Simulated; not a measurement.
# Hg4Cl4, PBE: a self-consistent calculation at fixed positions

Program: an electronic-structure code (development build), plane waves with its own PAW datasets. The cell is strained, with displaced atoms. It was generated, and needn't be a real material.

## Input

Lengths are in Å, energies in eV and positions fractional. Keys for the starting density, mixing and convergence are left out.

```yaml
crystal:
  lattice:
    - [-2.132935, 1.988571, 5.379806]
    - [4.618627, 0.12325, 0.094272]
    - [2.379435, 6.863503, -5.647329]
  atoms:
    - { symbol: Hg, position: [0.176201, 0.12251, 0.940471] }
    - { symbol: Hg, position: [0.681539, 0.13234, 0.438636] }
    - { symbol: Hg, position: [0.331136, 0.893269, 0.553165] }
    - { symbol: Hg, position: [0.83414, 0.894688, 0.060714] }
    - { symbol: Cl, position: [0.015696, 0.342607, 0.335481] }
    - { symbol: Cl, position: [0.491313, 0.335508, 0.834045] }
    - { symbol: Cl, position: [0.485879, 0.660362, 0.16141] }
    - { symbol: Cl, position: [0.997081, 0.665504, 0.667173] }
kpoints:
  mp_grid: { grid: [4, 4, 2], shift: [0.0, 0.5, 0.0] }
magnetization:
  spin_polarized: false
scf:
  occupations: { method: cold, width: 0.033 }
  lower_state_search: "off"
hamiltonian:
  pseudopotentials: { kind: paw }
  xc: pbe
basis:
  ecutwfc: 420
```

## Result

- Free energy: -59576.0398 eV per cell, -7447.0050 eV per atom (its zero depends on the PAW datasets)
- Energy extrapolated to zero smearing: -59576.0398 eV per cell
- Valence electrons: 108
- k-points at the start of the run: 16
- Spin: not polarised

Electrons near each atom are the smooth valence density's integral over a sphere (radii in Å: Hg 1.40, Cl 1.28). The spheres may overlap, only waves up to 11 Å⁻¹ are summed, and the values aren't ionic charges.

| Atom | Electrons |
|---|---|
| Hg 1 | 18.61 |
| Hg 2 | 18.56 |
| Hg 3 | 18.54 |
| Hg 4 | 18.55 |
| Cl 5 | 6.20 |
| Cl 6 | 6.24 |
| Cl 7 | 6.19 |
| Cl 8 | 6.18 |

Long-wave Fourier components of the smooth valence density, as the integral over the cell of the density times exp(-iG·r), in electrons:

| h k l | d, Å | Re | Im |
|---|---|---|---|
| 0 0 1 | 8.371 | -0.07 | -0.87 |
| 1 0 -1 | 5.482 | -2.98 | -0.55 |
| 1 0 0 | 5.468 | 0.79 | -1.19 |
| 0 1 0 | 4.318 | 35.8 | -3.02 |
| 0 0 2 | 4.186 | 36.2 | 0.95 |
| 1 -1 -1 | 4.185 | 36.5 | 0.77 |
| 0 1 1 | 4.119 | 0.51 | 0.16 |
| 1 0 -2 | 4.028 | -0.88 | -0.13 |
| 1 0 1 | 4.011 | 35.1 | -1.31 |
| 1 -1 0 | 3.886 | 0.20 | -0.19 |
| 1 -1 -2 | 3.615 | -1.12 | 0.28 |
| 0 1 -1 | 3.607 | 0.49 | 0.55 |
| 0 1 2 | 3.282 | 69.1 | -2.42 |
| 1 -1 1 | 3.102 | 65.9 | 2.52 |

This state isn't known to be the ground state.
